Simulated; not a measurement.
# Tl4Si2, r2SCAN: a self-consistent calculation at fixed positions

Program: an electronic-structure code (development build), plane waves with its own PAW datasets. The cell is a known structure type with other elements put in, at an estimated volume. It was generated, and needn't be a real material.

## Input

Lengths are in Å, energies in eV and positions fractional. Keys for the starting density, mixing and convergence are left out.

```yaml
crystal:
  lattice:
    - [5.162804, 0.0, 0.0]
    - [-2.581402, 4.471124, 0.0]
    - [0.0, 0.0, 6.324518]
  atoms:
    - { symbol: Tl, position: [0.3333, 0.6667, 0.75] }
    - { symbol: Tl, position: [0.6666, 0.3333, 0.25] }
    - { symbol: Si, position: [0.3333, 0.6667, 0.25] }
    - { symbol: Si, position: [0.6666, 0.3333, 0.75] }
    - { symbol: Tl, position: [0.0, 0.0, 0.0] }
    - { symbol: Tl, position: [0.0, 0.0, 0.5] }
kpoints:
  mp_grid: { grid: [4, 4, 3], shift: [0.0, 0.0, 0.0] }
magnetization:
  spin_polarized: false
scf:
  occupations: { method: fermi_dirac, width: 0.0131 }
  lower_state_search: "off"
hamiltonian:
  pseudopotentials: { kind: paw }
  xc: r2scan
basis:
  ecutwfc: 500
```

## Result

- Free energy: -47109.2979 eV per cell, -7851.5496 eV per atom (its zero depends on the PAW datasets)
- Energy extrapolated to zero smearing: -47109.2945 eV per cell
- Valence electrons: 60
- k-points at the start of the run: 14
- Spin: not polarised

Electrons near each atom are the smooth valence density's integral over a sphere (radii in Å: Tl 1.40, Si 1.40). The spheres may overlap, only waves up to 11 Å⁻¹ are summed, and the values aren't ionic charges.

| Atom | Electrons |
|---|---|
| Tl 1 | 11.29 |
| Tl 2 | 11.29 |
| Si 3 | 2.91 |
| Si 4 | 2.91 |
| Tl 5 | 11.29 |
| Tl 6 | 11.29 |

Long-wave Fourier components of the smooth valence density, as its integral over the cell times exp(-iG·r), in electrons:

| h k l | d, Å | Re | Im |
|---|---|---|---|
| 0 1 0 | 4.471 | 7.25 | 0.00 |
| 1 0 0 | 4.471 | 7.25 | 0.00 |
| 1 -1 0 | 4.471 | 7.25 | 0.00 |
| 0 1 1 | 3.651 | -11.5 | 0.00 |
| 0 1 -1 | 3.651 | 11.5 | 0.00 |
| 1 0 1 | 3.651 | 11.5 | 0.00 |
| 1 0 -1 | 3.651 | -11.5 | 0.00 |
| 1 -1 1 | 3.651 | -11.5 | 0.00 |
| 1 -1 -1 | 3.651 | 11.5 | 0.00 |
| 0 0 2 | 3.162 | -2.39 | 0.00 |
| 0 1 2 | 2.582 | 17.9 | 0.00 |
| 0 1 -2 | 2.582 | 17.9 | 0.00 |
| 1 0 2 | 2.582 | 17.9 | 0.00 |
| 1 0 -2 | 2.582 | 17.9 | 0.00 |

This state isn't known to be the ground state.
